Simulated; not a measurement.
# Sr4Zn4As6, r2SCAN: a self-consistent calculation at fixed positions

Program: an electronic-structure code (development build), plane waves with its own PAW datasets. The cell is disordered. It was generated, and needn't be a real material.

## Input

Lengths are in Å, energies in eV and positions fractional. Keys for the starting density, mixing and convergence are left out.

```yaml
crystal:
  lattice:
    - [7.369679, -0.40021, 0.98605]
    - [-0.548467, 6.503045, 1.203312]
    - [-0.102091, -0.276382, 7.315285]
  atoms:
    - { symbol: Sr, position: [0.698934, 0.3972, 0.897317] }
    - { symbol: Sr, position: [0.760989, 0.92046, 0.665492] }
    - { symbol: Sr, position: [0.020809, 0.543066, 0.486967] }
    - { symbol: Sr, position: [0.681607, 0.898109, 0.170595] }
    - { symbol: Zn, position: [0.054406, 0.010125, 0.919565] }
    - { symbol: Zn, position: [0.322512, 0.782203, 0.010405] }
    - { symbol: Zn, position: [0.606692, 0.539375, 0.50347] }
    - { symbol: Zn, position: [0.319315, 0.559131, 0.741327] }
    - { symbol: As, position: [0.118523, 0.987054, 0.288426] }
    - { symbol: As, position: [0.965888, 0.301944, 0.168969] }
    - { symbol: As, position: [0.384665, 0.486077, 0.265829] }
    - { symbol: As, position: [0.509737, 0.167079, 0.437875] }
    - { symbol: As, position: [0.294139, 0.264338, 0.023356] }
    - { symbol: As, position: [0.225842, 0.919325, 0.615042] }
kpoints:
  mp_grid: { grid: [3, 3, 3], shift: [0.0, 0.5, 0.5] }
magnetization:
  spin_polarized: false
scf:
  occupations: { method: fermi_dirac, width: 0.0175 }
  lower_state_search: "off"
hamiltonian:
  pseudopotentials: { kind: paw }
  xc: r2scan
basis:
  ecutwfc: 500
```

## Result

- Free energy: -56711.5056 eV per cell, -4050.8218 eV per atom (its zero depends on the PAW datasets)
- Energy extrapolated to zero smearing: -56711.5015 eV per cell
- Valence electrons: 178
- k-points at the start of the run: 14
- Spin: not polarised

Electrons near each atom are the smooth valence density's integral over a sphere (radii in Å: Sr 1.40, Zn 1.40, As 1.40). The spheres may overlap, only waves up to 11 Å⁻¹ are summed, and the values aren't ionic charges.

| Atom | Electrons |
|---|---|
| Sr 1 | 8.05 |
| Sr 2 | 8.06 |
| Sr 3 | 8.12 |
| Sr 4 | 8.11 |
| Zn 5 | 11.25 |
| Zn 6 | 11.11 |
| Zn 7 | 11.34 |
| Zn 8 | 11.22 |
| As 9 | 14.06 |
| As 10 | 14.04 |
| As 11 | 14.12 |
| As 12 | 14.03 |
| As 13 | 14.13 |
| As 14 | 14.03 |

Long-wave Fourier components of the smooth valence density, as its integral over the cell times exp(-iG·r), in electrons:

| h k l | d, Å | Re | Im |
|---|---|---|---|
| 1 0 0 | 7.329 | -7.31 | -35.9 |
| 0 0 1 | 7.173 | -0.26 | -17.2 |
| 0 1 0 | 6.510 | 4.73 | -8.92 |
| 1 0 1 | 5.524 | 11.8 | -14.1 |
| 0 1 1 | 5.260 | -15.8 | -9.89 |
| 1 -1 0 | 5.216 | 19.7 | -4.77 |
| 1 0 -1 | 4.804 | 15.3 | -9.21 |
| 1 1 0 | 4.580 | 28.8 | -8.13 |
| 0 1 -1 | 4.476 | 24.0 | -12.3 |
| 1 -1 -1 | 4.280 | 1.16 | 29.0 |
| 1 1 1 | 4.266 | -0.24 | -2.60 |
| 1 -1 1 | 4.160 | 15.3 | 15.2 |
| 2 0 0 | 3.664 | -7.08 | -2.91 |
| 0 0 2 | 3.587 | 8.73 | -6.50 |

This state isn't known to be the ground state.
